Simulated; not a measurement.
# In2V4O8, PBE +U: a self-consistent calculation at fixed positions

Program: an electronic-structure code (development build), plane waves with its own PAW datasets. The cell is a known structure type with other elements put in, then strained and with its atoms displaced. It was generated, and needn't be a real material.

## Input

Lengths are in Å, energies in eV and positions fractional. Keys for the starting density, mixing and convergence are left out.

```yaml
crystal:
  lattice:
    - [0.0183, 4.232953, 4.213357]
    - [4.230861, -0.002765, 4.234423]
    - [4.217729, 4.240886, 0.010367]
  atoms:
    - { symbol: In, position: [0.007893, 0.960854, 0.991459] }
    - { symbol: In, position: [0.250778, 0.258679, 0.25881] }
    - { symbol: V, position: [0.660859, 0.578117, 0.617026], spin: 2.0 }
    - { symbol: V, position: [0.113747, 0.651185, 0.599474], spin: 2.0 }
    - { symbol: V, position: [0.641465, 0.676897, 0.080175], spin: 2.0 }
    - { symbol: V, position: [0.628514, 0.133492, 0.628818], spin: 2.0 }
    - { symbol: O, position: [0.385034, 0.400876, 0.387463] }
    - { symbol: O, position: [0.376991, 0.903727, 0.848613] }
    - { symbol: O, position: [0.40382, 0.404705, 0.860589] }
    - { symbol: O, position: [0.883849, 0.368159, 0.891375] }
    - { symbol: O, position: [0.899625, 0.386523, 0.361013] }
    - { symbol: O, position: [0.860531, 0.882402, 0.893502] }
    - { symbol: O, position: [0.406779, 0.868661, 0.37523] }
    - { symbol: O, position: [0.875779, 0.813791, 0.413896] }
kpoints:
  mp_grid: { grid: [4, 4, 4], shift: [0.0, 0.5, 0.5] }
magnetization:
  spin_polarized: true
scf:
  occupations: { method: fermi_dirac }
hamiltonian:
  pseudopotentials: { kind: paw }
  xc: pbe
  hubbard:
    projectors: all-electron-ortho-atomic
    sites: [{ species: V, l: d, u_eff: 5.13 }]
basis:
  ecutwfc: 420
```

## Result

- Free energy: -27370.9667 eV per cell, -1955.0691 eV per atom (its zero depends on the PAW datasets)
- Energy extrapolated to zero smearing: -27370.9663 eV per cell
- Valence electrons: 126
- k-points at the start of the run: 32
- Spin: collinear
- Total spin moment of the cell: about 0.0 μB

Electrons near each atom are the smooth valence density's integral over a sphere (radii in Å: In 1.40, V 1.40, O 0.95). The spheres may overlap, only waves up to 11 Å⁻¹ are summed, and the values aren't ionic charges. The spin moments are the program's own, from other spheres that don't overlap.

| Atom | Electrons | Spin moment, μB |
|---|---|---|
| In 1 | 13.36 | 0.00 |
| In 2 | 12.91 | 0.00 |
| V 3 | 13.08 | -1.44 |
| V 4 | 12.84 | 1.88 |
| V 5 | 12.64 | 1.45 |
| V 6 | 12.46 | -2.12 |
| O 7 | 5.82 | -0.01 |
| O 8 | 5.85 | 0.01 |
| O 9 | 5.86 | 0.01 |
| O 10 | 5.75 | -0.02 |
| O 11 | 5.99 | 0.00 |
| O 12 | 6.20 | -0.01 |
| O 13 | 5.81 | -0.02 |
| O 14 | 5.90 | 0.03 |

Long-wave Fourier components of the smooth valence density, as its integral over the cell times exp(-iG·r), in electrons:

| h k l | d, Å | Re | Im |
|---|---|---|---|
| 0 1 0 | 4.892 | -6.27 | 9.46 |
| 1 1 1 | 4.888 | -4.87 | 0.98 |
| 0 0 1 | 4.871 | -6.10 | 7.46 |
| 1 0 0 | 4.859 | -2.78 | 8.52 |
| 1 0 1 | 4.238 | -4.82 | 0.37 |
| 1 1 0 | 4.219 | -4.17 | 2.98 |
| 0 1 1 | 4.215 | 6.41 | 4.12 |
| 0 1 -1 | 2.994 | 16.4 | 1.08 |
| 1 2 1 | 2.993 | 13.1 | -2.55 |
| 1 1 2 | 2.990 | 15.0 | 1.84 |
| 1 -1 0 | 2.987 | 13.1 | -5.81 |
| 2 1 1 | 2.986 | 14.1 | -3.53 |
| 1 0 -1 | 2.971 | 15.4 | 3.59 |
| 1 -1 1 | 2.556 | 22.9 | -9.56 |

This state isn't known to be the ground state.
